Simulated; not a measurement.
# PbMnRh2, a composed functional: a self-consistent calculation at fixed positions

Program: an electronic-structure code (development build), plane waves with its own PAW datasets. The cell is disordered. It was generated, and needn't be a real material.

## Input

Lengths are in Å, energies in eV and positions fractional. Keys for the starting density, mixing and convergence are left out.

```yaml
crystal:
  lattice:
    - [4.011468, -0.06037, 0.335302]
    - [-0.046727, 4.437551, 0.45818]
    - [-0.018174, 1.334802, 4.064025]
  atoms:
    - { symbol: Pb, position: [0.816894, 0.699268, 0.829808] }
    - { symbol: Mn, position: [0.521998, 0.892728, 0.265621] }
    - { symbol: Rh, position: [0.020314, 0.224588, 0.326235] }
    - { symbol: Rh, position: [0.336605, 0.350113, 0.744112] }
kpoints:
  mp_grid: { grid: [5, 5, 5], shift: [0.5, 0.5, 0.0] }
magnetization:
  spin_polarized: false
scf:
  occupations: { method: fermi_dirac }
  lower_state_search: "off"
hamiltonian:
  pseudopotentials: { kind: paw }
  xc: { exchange: b88, correlation: pbe }
basis:
  ecutwfc: 420
```

## Result

- Free energy: -28692.3735 eV per cell, -7173.0934 eV per atom (its zero depends on the PAW datasets)
- Energy extrapolated to zero smearing: -28692.2566 eV per cell
- Valence electrons: 63
- k-points at the start of the run: 63
- Spin: not polarised

Electrons near each atom are the smooth valence density's integral over a sphere (radii in Å: Pb 1.40, Mn 1.40, Rh 1.40). The spheres may overlap, only waves up to 11 Å⁻¹ are summed, and the values aren't ionic charges.

| Atom | Electrons |
|---|---|
| Pb 1 | 12.44 |
| Mn 2 | 14.60 |
| Rh 3 | 16.48 |
| Rh 4 | 16.40 |

Long-wave Fourier components of the smooth valence density, as its integral over the cell times exp(-iG·r), in electrons:

| h k l | d, Å | Re | Im |
|---|---|---|---|
| 0 1 0 | 4.068 | 0.82 | -6.74 |
| 1 0 0 | 4.011 | -1.85 | -2.32 |
| 0 0 1 | 3.892 | -3.02 | -2.19 |
| 0 1 1 | 3.660 | -4.02 | -11.1 |
| 1 -1 0 | 2.930 | 11.8 | 13.5 |
| 1 0 1 | 2.919 | 1.21 | 2.02 |
| 1 1 0 | 2.788 | -18.9 | -5.12 |
| 1 1 1 | 2.752 | -25.9 | 3.45 |
| 1 0 -1 | 2.682 | -5.25 | 5.31 |
| 1 -1 -1 | 2.659 | -16.7 | -24.9 |
| 0 1 -1 | 2.368 | -2.18 | 20.6 |
| 0 2 1 | 2.214 | 2.44 | -2.60 |
| 0 1 2 | 2.128 | -0.93 | 4.07 |
| 1 -1 1 | 2.115 | 14.9 | 8.50 |

This state isn't known to be the ground state.
